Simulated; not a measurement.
# O6Cu3LuBa2, r2SCAN: a self-consistent calculation at fixed positions

Program: an electronic-structure code (development build), plane waves with its own PAW datasets. The cell is a slab in vacuum. It was generated, and needn't be a real material.

## Input

Lengths are in Å, energies in eV and positions fractional. Keys for the starting density, mixing and convergence are left out.

```yaml
crystal:
  lattice:
    - [3.777948, 0.0, 0.0]
    - [-0.244754, -11.954008, 0.0]
    - [0.0, 0.0, 19.02478501]
  atoms:
    - { symbol: O, position: [0.013226, 0.851155, 0.44859689] }
    - { symbol: O, position: [0.010064, 0.154923, 0.4467856] }
    - { symbol: Cu, position: [0.013567, 0.638338, 0.44807111] }
    - { symbol: Cu, position: [0.004959, 0.367509, 0.44986954] }
    - { symbol: Lu, position: [0.530051, 0.502658, 0.54765511] }
    - { symbol: Ba, position: [0.504646, 0.80639, 0.5532144] }
    - { symbol: Ba, position: [0.5219, 0.196304, 0.54850971] }
    - { symbol: Cu, position: [0.01424, 0.001531, 0.4490471] }
    - { symbol: O, position: [0.499064, 0.61844, 0.4477029] }
    - { symbol: O, position: [0.015053, 0.623843, 0.55063695] }
    - { symbol: O, position: [0.503053, 0.386944, 0.44805342] }
    - { symbol: O, position: [0.013721, 0.384547, 0.55228986] }
kpoints:
  mp_grid: { grid: [5, 2, 1], shift: [0.5, 0.5, 0.0] }
magnetization:
  spin_polarized: false
scf:
  occupations: { method: fermi_dirac }
  lower_state_search: "off"
hamiltonian:
  pseudopotentials: { kind: paw }
  xc: r2scan
efield:
  axis: 3
  dipole_correction: true
basis:
  ecutwfc: 500
```

## Result

- Free energy: -49978.4780 eV per cell, -4164.8732 eV per atom (its zero depends on the PAW datasets)
- Energy extrapolated to zero smearing: -49978.3303 eV per cell
- Valence electrons: 138
- k-points at the start of the run: 5
- Spin: not polarised

Electrons near each atom are the smooth valence density's integral over a sphere (radii in Å: O 0.95, Cu 1.40, Lu 1.40, Ba 1.40). The spheres may overlap, only waves up to 11 Å⁻¹ are summed, and the values aren't ionic charges.

| Atom | Electrons |
|---|---|
| O 1 | 5.56 |
| O 2 | 5.55 |
| Cu 3 | 18.84 |
| Cu 4 | 18.84 |
| Lu 5 | 22.87 |
| Ba 6 | 7.33 |
| Ba 7 | 7.34 |
| Cu 8 | 18.99 |
| O 9 | 5.64 |
| O 10 | 5.65 |
| O 11 | 5.64 |
| O 12 | 5.65 |

Long-wave Fourier components of the smooth valence density, as its integral over the cell times exp(-iG·r), in electrons:

| h k l | d, Å | Re | Im |
|---|---|---|---|
| 0 0 1 | 19.025 | -130 | -8.64 |
| 0 1 0 | 11.954 | -34.6 | 0.86 |
| 0 1 1 | 10.122 | 32.6 | -6.22 |
| 0 1 -1 | 10.122 | 32.9 | 4.79 |
| 0 0 2 | 9.512 | 106 | 16.8 |
| 0 1 2 | 7.443 | -27.3 | 10.8 |
| 0 1 -2 | 7.443 | -27.8 | -10.1 |
| 0 0 3 | 6.342 | -72.4 | -23.4 |
| 0 2 0 | 5.977 | 22.2 | -0.65 |
| 0 2 1 | 5.702 | -21.5 | 0.76 |
| 0 2 -1 | 5.702 | -20.9 | 0.44 |
| 0 1 3 | 5.602 | 19.4 | -14.0 |
| 0 1 -3 | 5.602 | 20.0 | 14.3 |
| 0 2 2 | 5.061 | 18.7 | -0.99 |

This state isn't known to be the ground state.
